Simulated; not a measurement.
# P2Ag2K4, a composed functional: a self-consistent calculation at fixed positions

Program: an electronic-structure code (development build), plane waves with its own PAW datasets. The cell matches entry 8103396 of the Crystallography Open Database, at 1.018 times its volume per atom.

## Input

Lengths are in Å, energies in eV and positions fractional. Keys for the starting density, mixing and convergence are left out.

```yaml
crystal:
  lattice:
    - [4.935141, 3.869456, 0.0]
    - [4.935141, -3.869456, 0.0]
    - [0.0, 0.0, -5.998814]
  atoms:
    - { symbol: P, position: [0.24794, 0.75206, 0.75] }
    - { symbol: P, position: [0.75206, 0.24794, 0.25] }
    - { symbol: Ag, position: [0.5, 0.5, 0.0] }
    - { symbol: Ag, position: [0.5, 0.5, 0.5] }
    - { symbol: K, position: [0.69043, 0.96835, 0.75] }
    - { symbol: K, position: [0.30957, 0.03165, 0.25] }
    - { symbol: K, position: [0.96835, 0.69043, 0.25] }
    - { symbol: K, position: [0.03165, 0.30957, 0.75] }
kpoints:
  mp_grid: { grid: [3, 3, 3], shift: [0.0, 0.0, 0.0] }
magnetization:
  spin_polarized: false
scf:
  occupations: { method: fermi_dirac }
  lower_state_search: "off"
hamiltonian:
  pseudopotentials: { kind: paw }
  xc: { exchange: r2scan, correlation: pbe }
basis:
  ecutwfc: 500
```

## Result

- Free energy: -22899.2882 eV per cell, -2862.4110 eV per atom (its zero depends on the PAW datasets)
- Energy extrapolated to zero smearing: -22899.2882 eV per cell
- Valence electrons: 84
- k-points at the start of the run: 8
- Spin: not polarised

Electrons near each atom are the smooth valence density's integral over a sphere (radii in Å: P 1.39, Ag 1.40, K 1.40). The spheres may overlap, only waves up to 11 Å⁻¹ are summed, and the values aren't ionic charges.

| Atom | Electrons |
|---|---|
| P 1 | 4.47 |
| P 2 | 4.47 |
| Ag 3 | 18.14 |
| Ag 4 | 18.14 |
| K 5 | 7.84 |
| K 6 | 7.84 |
| K 7 | 7.84 |
| K 8 | 7.84 |

Long-wave Fourier components of the smooth valence density, as its integral over the cell times exp(-iG·r), in electrons:

| h k l | d, Å | Re | Im |
|---|---|---|---|
| 0 1 0 | 6.090 | -24.8 | 0.00 |
| 1 0 0 | 6.090 | -24.8 | 0.00 |
| 1 1 0 | 4.935 | 24.8 | 0.00 |
| 0 1 1 | 4.274 | 2.90 | 0.00 |
| 0 1 -1 | 4.274 | -2.90 | 0.00 |
| 1 0 1 | 4.274 | -2.90 | 0.00 |
| 1 0 -1 | 4.274 | 2.90 | 0.00 |
| 1 -1 0 | 3.869 | 19.2 | 0.00 |
| 1 -1 1 | 3.252 | -21.1 | 0.00 |
| 1 -1 -1 | 3.252 | 21.1 | 0.00 |
| 0 2 0 | 3.045 | 23.9 | 0.00 |
| 2 0 0 | 3.045 | 23.9 | 0.00 |
| 1 2 0 | 3.028 | -38.4 | 0.00 |
| 2 1 0 | 3.028 | -38.4 | 0.00 |

This state isn't known to be the ground state.
